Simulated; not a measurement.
# F12Ga2PtCa, r2SCAN: a self-consistent calculation at fixed positions

Program: an electronic-structure code (development build), plane waves with its own PAW datasets. The cell is a stack of two films. It was generated, and needn't be a real material.

## Input

Lengths are in Å, energies in eV and positions fractional. Keys for the starting density, mixing and convergence are left out.

```yaml
crystal:
  lattice:
    - [6.514975, 0.374045, -0.068599]
    - [1.599764, -4.322236, -0.141667]
    - [-0.086566, 0.226543, 8.704762]
  atoms:
    - { symbol: F, position: [0.020228, 0.239271, 0.125997] }
    - { symbol: F, position: [0.971014, 0.63701, 0.328497] }
    - { symbol: F, position: [0.031348, 0.728474, 0.039099] }
    - { symbol: F, position: [0.481773, 0.602798, 0.283865] }
    - { symbol: F, position: [0.521735, 0.194964, 0.077455] }
    - { symbol: F, position: [0.462632, 0.103163, 0.36823] }
    - { symbol: Ga, position: [0.249954, 0.421691, 0.206064] }
    - { symbol: Ga, position: [0.699827, 0.697129, 0.449484] }
    - { symbol: Pt, position: [0.169686, 0.61406, 0.644645] }
    - { symbol: F, position: [0.896273, 0.613756, 0.768444] }
    - { symbol: F, position: [0.982005, 0.005087, 0.600854] }
    - { symbol: F, position: [0.786312, 0.130588, 0.956176] }
    - { symbol: F, position: [0.439111, 0.614985, 0.528439] }
    - { symbol: F, position: [0.350475, 0.21582, 0.694513] }
    - { symbol: F, position: [0.285772, 0.715293, 0.818702] }
    - { symbol: Ca, position: [0.539761, 0.92368, 0.888119] }
kpoints:
  mp_grid: { grid: [3, 4, 2], shift: [0.5, 0.0, 0.5] }
magnetization:
  spin_polarized: false
scf:
  occupations: { method: methfessel_paxton, width: 0.0517 }
  lower_state_search: "off"
hamiltonian:
  pseudopotentials: { kind: paw }
  xc: r2scan
basis:
  ecutwfc: 500
```

## Result

- Free energy: -31648.7910 eV per cell, -1978.0494 eV per atom (its zero depends on the PAW datasets)
- Energy extrapolated to zero smearing: -31648.7915 eV per cell
- Valence electrons: 138
- k-points at the start of the run: 12
- Spin: not polarised

Electrons near each atom are the smooth valence density's integral over a sphere (radii in Å: F 0.96, Ga 1.40, Pt 1.40, Ca 1.40). The spheres may overlap, only waves up to 11 Å⁻¹ are summed, and the values aren't ionic charges.

| Atom | Electrons |
|---|---|
| F 1 | 6.58 |
| F 2 | 6.67 |
| F 3 | 6.52 |
| F 4 | 6.71 |
| F 5 | 6.72 |
| F 6 | 6.66 |
| Ga 7 | 11.75 |
| Ga 8 | 11.63 |
| Pt 9 | 17.36 |
| F 10 | 6.62 |
| F 11 | 6.70 |
| F 12 | 6.58 |
| F 13 | 6.71 |
| F 14 | 6.75 |
| F 15 | 6.83 |
| Ca 16 | 8.66 |

Long-wave Fourier components of the smooth valence density, as its integral over the cell times exp(-iG·r), in electrons:

| h k l | d, Å | Re | Im |
|---|---|---|---|
| 0 0 1 | 8.693 | -7.51 | 2.43 |
| 1 0 0 | 6.240 | -2.07 | -17.4 |
| 1 0 -1 | 5.074 | -0.76 | -3.80 |
| 1 0 1 | 5.065 | 9.81 | 11.2 |
| 0 1 0 | 4.402 | -17.5 | 19.1 |
| 0 0 2 | 4.347 | -5.31 | -8.54 |
| 1 1 0 | 4.226 | -11.7 | 28.0 |
| 0 1 -1 | 4.018 | 28.3 | -29.1 |
| 1 1 -1 | 3.885 | 5.42 | -1.93 |
| 0 1 1 | 3.842 | 0.14 | -11.4 |
| 1 1 1 | 3.722 | -1.67 | 16.1 |
| 1 0 -2 | 3.570 | 21.1 | 46.0 |
| 1 0 2 | 3.563 | -28.5 | 3.51 |
| 1 -1 0 | 3.185 | -4.65 | 8.49 |

This state isn't known to be the ground state.
